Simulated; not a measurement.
# CdNa4P2, a composed functional: a self-consistent calculation at fixed positions

Program: an electronic-structure code (development build), plane waves with its own PAW datasets. The cell is strained, with displaced atoms. It was generated, and needn't be a real material.

## Input

Lengths are in Å, energies in eV and positions fractional. Keys for the starting density, mixing and convergence are left out.

```yaml
crystal:
  lattice:
    - [2.79125, 4.97172, -0.166798]
    - [-2.885253, 5.025993, -0.085475]
    - [-2.982676, 1.462813, 9.068368]
  atoms:
    - { symbol: Cd, position: [0.990645, 0.992401, 0.005953] }
    - { symbol: Na, position: [0.348695, 0.222358, 0.180323] }
    - { symbol: Na, position: [0.610024, 0.791001, 0.826517] }
    - { symbol: P, position: [0.107077, 0.799885, 0.258225] }
    - { symbol: P, position: [0.931386, 0.192665, 0.734548] }
    - { symbol: Na, position: [0.227422, 0.565075, 0.619699] }
    - { symbol: Na, position: [0.807341, 0.391407, 0.377678] }
kpoints:
  mp_grid: { grid: [4, 4, 2], shift: [0.0, 0.5, 0.0] }
magnetization:
  spin_polarized: false
scf:
  occupations: { method: methfessel_paxton, width: 0.0131 }
  lower_state_search: "off"
hamiltonian:
  pseudopotentials: { kind: paw }
  xc: { exchange: { rpw86: 0.46, rpbe: 0.54 }, correlation: lda }
basis:
  ecutwfc: 420
```

## Result

- Free energy: -15910.1999 eV per cell, -2272.8857 eV per atom (its zero depends on the PAW datasets)
- Energy extrapolated to zero smearing: -15910.1999 eV per cell
- Valence electrons: 66
- k-points at the start of the run: 16
- Spin: not polarised

Electrons near each atom are the smooth valence density's integral over a sphere (radii in Å: Cd 1.40, Na 1.40, P 1.39). The spheres may overlap, only waves up to 11 Å⁻¹ are summed, and the values aren't ionic charges.

| Atom | Electrons |
|---|---|
| Cd 1 | 18.91 |
| Na 2 | 8.15 |
| Na 3 | 8.14 |
| P 4 | 4.41 |
| P 5 | 4.27 |
| Na 6 | 8.13 |
| Na 7 | 8.13 |

Long-wave Fourier components of the smooth valence density, as its integral over the cell times exp(-iG·r), in electrons:

| h k l | d, Å | Re | Im |
|---|---|---|---|
| 0 0 1 | 9.058 | 13.5 | -0.95 |
| 1 1 0 | 4.956 | 14.0 | 0.20 |
| 0 1 1 | 4.895 | 15.7 | 1.82 |
| 1 0 0 | 4.772 | 16.3 | -1.51 |
| 1 0 -1 | 4.678 | 12.4 | 3.43 |
| 0 1 0 | 4.673 | 9.37 | -1.04 |
| 1 1 1 | 4.611 | 8.51 | 0.43 |
| 0 0 2 | 4.529 | 0.92 | -1.15 |
| 1 1 -1 | 4.125 | 5.79 | 1.59 |
| 0 1 2 | 4.015 | 6.59 | 1.56 |
| 1 0 1 | 3.878 | 5.37 | -1.58 |
| 1 0 -2 | 3.730 | 38.1 | 3.56 |
| 0 1 -1 | 3.670 | 37.5 | 2.78 |
| 1 1 2 | 3.587 | 37.4 | 1.88 |

This state isn't known to be the ground state.
